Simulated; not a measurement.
# Eu4Pd4Ge4, RPBE: a self-consistent calculation at fixed positions

Program: an electronic-structure code (development build), plane waves with its own PAW datasets. The cell is strained, with displaced atoms. It was generated, and needn't be a real material.

## Input

Lengths are in Å, energies in eV and positions fractional. Keys for the starting density, mixing and convergence are left out.

```yaml
crystal:
  lattice:
    - [6.240544, -0.001074, -0.007387]
    - [-0.001066, 6.183805, 0.008108]
    - [-2.503139, 0.009701, 7.070809]
  atoms:
    - { symbol: Eu, position: [0.32047, 0.160382, 0.120944] }
    - { symbol: Eu, position: [0.144773, 0.634757, 0.395736] }
    - { symbol: Eu, position: [0.694241, 0.868456, 0.887929] }
    - { symbol: Eu, position: [0.847522, 0.344927, 0.650148] }
    - { symbol: Pd, position: [0.886943, 0.115954, 0.3054] }
    - { symbol: Pd, position: [0.559282, 0.602575, 0.170672] }
    - { symbol: Pd, position: [0.058057, 0.897134, 0.69112] }
    - { symbol: Pd, position: [0.416338, 0.403374, 0.826992] }
    - { symbol: Ge, position: [0.294863, 0.13208, 0.523281] }
    - { symbol: Ge, position: [0.163579, 0.605517, 0.919135] }
    - { symbol: Ge, position: [0.667405, 0.852314, 0.466541] }
    - { symbol: Ge, position: [0.824992, 0.357853, 0.054154] }
kpoints:
  mp_grid: { grid: [3, 3, 3], shift: [0.0, 0.0, 0.0] }
magnetization:
  spin_polarized: false
scf:
  occupations: { method: fermi_dirac }
  lower_state_search: "off"
hamiltonian:
  pseudopotentials: { kind: paw }
  xc: rpbe
basis:
  ecutwfc: 420
```

## Result

- Free energy: -80215.8445 eV per cell, -6684.6537 eV per atom (its zero depends on the PAW datasets)
- Energy extrapolated to zero smearing: -80214.1432 eV per cell
- Valence electrons: 196
- k-points at the start of the run: 14
- Spin: not polarised

Electrons near each atom are the smooth valence density's integral over a sphere (radii in Å: Eu 1.40, Pd 1.40, Ge 1.40). The spheres may overlap, only waves up to 11 Å⁻¹ are summed, and the values aren't ionic charges.

| Atom | Electrons |
|---|---|
| Eu 1 | 14.73 |
| Eu 2 | 14.70 |
| Eu 3 | 14.70 |
| Eu 4 | 14.76 |
| Pd 5 | 17.41 |
| Pd 6 | 17.35 |
| Pd 7 | 17.43 |
| Pd 8 | 17.44 |
| Ge 9 | 12.89 |
| Ge 10 | 13.25 |
| Ge 11 | 12.93 |
| Ge 12 | 13.12 |

Long-wave Fourier components of the smooth valence density, as its integral over the cell times exp(-iG·r), in electrons:

| h k l | d, Å | Re | Im |
|---|---|---|---|
| 0 0 1 | 7.068 | 3.64 | 3.55 |
| 0 1 0 | 6.184 | -3.22 | -4.58 |
| 1 0 0 | 5.880 | 6.73 | 2.73 |
| 1 0 -1 | 5.519 | -28.5 | -4.80 |
| 0 1 1 | 4.660 | -31.4 | -6.43 |
| 0 1 -1 | 4.648 | -21.8 | -2.72 |
| 1 1 0 | 4.262 | 9.33 | 5.60 |
| 1 -1 0 | 4.260 | 14.0 | 8.81 |
| 1 -1 -1 | 4.121 | -10.4 | 0.75 |
| 1 1 -1 | 4.115 | 22.9 | 0.97 |
| 1 0 1 | 3.921 | -10.9 | 9.20 |
| 1 0 -2 | 3.609 | -10.4 | -5.64 |
| 0 0 2 | 3.534 | 0.91 | 3.05 |
| 1 1 1 | 3.314 | -16.9 | 3.07 |

This state isn't known to be the ground state.
